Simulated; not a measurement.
# H4Pd4, RPBE: a self-consistent calculation at fixed positions

Program: an electronic-structure code (development build), plane waves with its own PAW datasets. The cell is disordered. It was generated, and needn't be a real material.

## Input

Lengths are in Å, energies in eV and positions fractional. Keys for the starting density, mixing and convergence are left out.

```yaml
crystal:
  lattice:
    - [4.185469, 0.091452, -0.218976]
    - [-0.446797, 3.964976, 0.28007]
    - [0.183848, -0.61297, 4.154248]
  atoms:
    - { symbol: H, position: [0.73931, 0.626911, 0.211678] }
    - { symbol: H, position: [0.090551, 0.800402, 0.058165] }
    - { symbol: H, position: [0.283192, 0.77506, 0.859293] }
    - { symbol: H, position: [0.04782, 0.105972, 0.702798] }
    - { symbol: Pd, position: [0.419224, 0.36566, 0.960093] }
    - { symbol: Pd, position: [0.878399, 0.65645, 0.671036] }
    - { symbol: Pd, position: [0.908961, 0.179432, 0.234874] }
    - { symbol: Pd, position: [0.393947, 0.941584, 0.470807] }
kpoints:
  mp_grid: { grid: [4, 5, 4], shift: [0.0, 0.0, 0.5] }
magnetization:
  spin_polarized: false
scf:
  occupations: { method: fermi_dirac, width: 0.0453 }
  lower_state_search: "off"
hamiltonian:
  pseudopotentials: { kind: paw }
  xc: rpbe
basis:
  ecutwfc: 420
```

## Result

- Free energy: -27982.8245 eV per cell, -3497.8531 eV per atom (its zero depends on the PAW datasets)
- Energy extrapolated to zero smearing: -27982.8172 eV per cell
- Valence electrons: 76
- k-points at the start of the run: 40
- Spin: not polarised

Electrons near each atom are the smooth valence density's integral over a sphere (radii in Å: H 0.66, Pd 1.40). The spheres may overlap, only waves up to 11 Å⁻¹ are summed, and the values aren't ionic charges.

| Atom | Electrons |
|---|---|
| H 1 | 0.61 |
| H 2 | 0.64 |
| H 3 | 0.67 |
| H 4 | 0.61 |
| Pd 5 | 17.57 |
| Pd 6 | 17.62 |
| Pd 7 | 17.63 |
| Pd 8 | 17.62 |

Long-wave Fourier components of the smooth valence density, as the integral over the cell of the density times exp(-iG·r), in electrons:

| h k l | d, Å | Re | Im |
|---|---|---|---|
| 0 0 1 | 4.189 | -4.51 | -0.41 |
| 1 0 0 | 4.173 | -0.25 | 1.21 |
| 0 1 0 | 3.969 | 2.40 | -4.89 |
| 1 -1 0 | 3.022 | 0.70 | -7.95 |
| 0 1 -1 | 3.006 | 0.91 | -3.35 |
| 1 0 -1 | 2.985 | -4.10 | 0.84 |
| 1 0 1 | 2.929 | -3.25 | -4.90 |
| 0 1 1 | 2.770 | -28.2 | -28.6 |
| 1 1 0 | 2.749 | -3.58 | -2.77 |
| 1 -1 1 | 2.510 | 34.8 | 11.2 |
| 1 -1 -1 | 2.397 | -0.94 | -1.72 |
| 1 1 -1 | 2.374 | 22.3 | 29.1 |
| 1 1 1 | 2.229 | 1.91 | 1.60 |
| 0 0 2 | 2.095 | 1.77 | -1.78 |

This state isn't known to be the ground state.
